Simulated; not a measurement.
# LiNi2Se2, a composed functional: a self-consistent calculation at fixed positions

Program: an electronic-structure code (development build), plane waves with its own PAW datasets. The cell is a known structure type with other elements put in, at an estimated volume. It was generated, and needn't be a real material.

## Input

Lengths are in Å, energies in eV and positions fractional. Keys for the starting density, mixing and convergence are left out.

```yaml
crystal:
  lattice:
    - [0.0, 3.547393, 0.0]
    - [3.547393, 0.0, 0.0]
    - [1.773697, 1.773697, -6.085936]
  atoms:
    - { symbol: Li, position: [0.0, 0.0, 0.0] }
    - { symbol: Ni, position: [0.75, 0.25, 0.5] }
    - { symbol: Ni, position: [0.25, 0.75, 0.5] }
    - { symbol: Se, position: [0.35429, 0.35429, 0.29142] }
    - { symbol: Se, position: [0.64571, 0.64571, 0.70858] }
kpoints:
  mp_grid: { grid: [5, 5, 3], shift: [0.0, 0.0, 0.0] }
magnetization:
  spin_polarized: false
scf:
  occupations: { method: fermi_dirac }
  lower_state_search: "off"
hamiltonian:
  pseudopotentials: { kind: paw }
  xc: { exchange: { rpbe: 0.73, b88: 0.27 }, correlation: lda }
basis:
  ecutwfc: 420
```

## Result

- Free energy: -22988.9561 eV per cell, -4597.7912 eV per atom (its zero depends on the PAW datasets)
- Energy extrapolated to zero smearing: -22988.8965 eV per cell
- Valence electrons: 71
- k-points at the start of the run: 24
- Spin: not polarised

Electrons near each atom are the smooth valence density's integral over a sphere (radii in Å: Li 1.40, Ni 1.38, Se 1.40). The spheres may overlap, only waves up to 11 Å⁻¹ are summed, and the values aren't ionic charges.

| Atom | Electrons |
|---|---|
| Li 1 | 2.37 |
| Ni 2 | 18.73 |
| Ni 3 | 18.73 |
| Se 4 | 15.76 |
| Se 5 | 15.76 |

Long-wave Fourier components of the smooth valence density, as its integral over the cell times exp(-iG·r), in electrons:

| h k l | d, Å | Re | Im |
|---|---|---|---|
| 0 0 1 | 6.086 | -38.3 | 0.00 |
| 0 1 0 | 3.406 | -12.5 | 0.00 |
| 0 1 1 | 3.406 | -12.5 | 0.00 |
| 1 0 0 | 3.406 | -12.5 | 0.00 |
| 1 0 1 | 3.406 | -12.5 | 0.00 |
| 0 0 2 | 3.043 | 10.2 | 0.00 |
| 0 1 2 | 2.671 | 20.2 | 0.00 |
| 0 1 -1 | 2.671 | 20.2 | 0.00 |
| 1 0 2 | 2.671 | 20.2 | 0.00 |
| 1 0 -1 | 2.671 | 20.2 | 0.00 |
| 1 1 1 | 2.508 | -3.99 | 0.00 |
| 1 -1 0 | 2.508 | -4.00 | 0.00 |
| 1 1 0 | 2.319 | 20.6 | 0.00 |
| 1 1 2 | 2.319 | 20.6 | 0.00 |

This state isn't known to be the ground state.
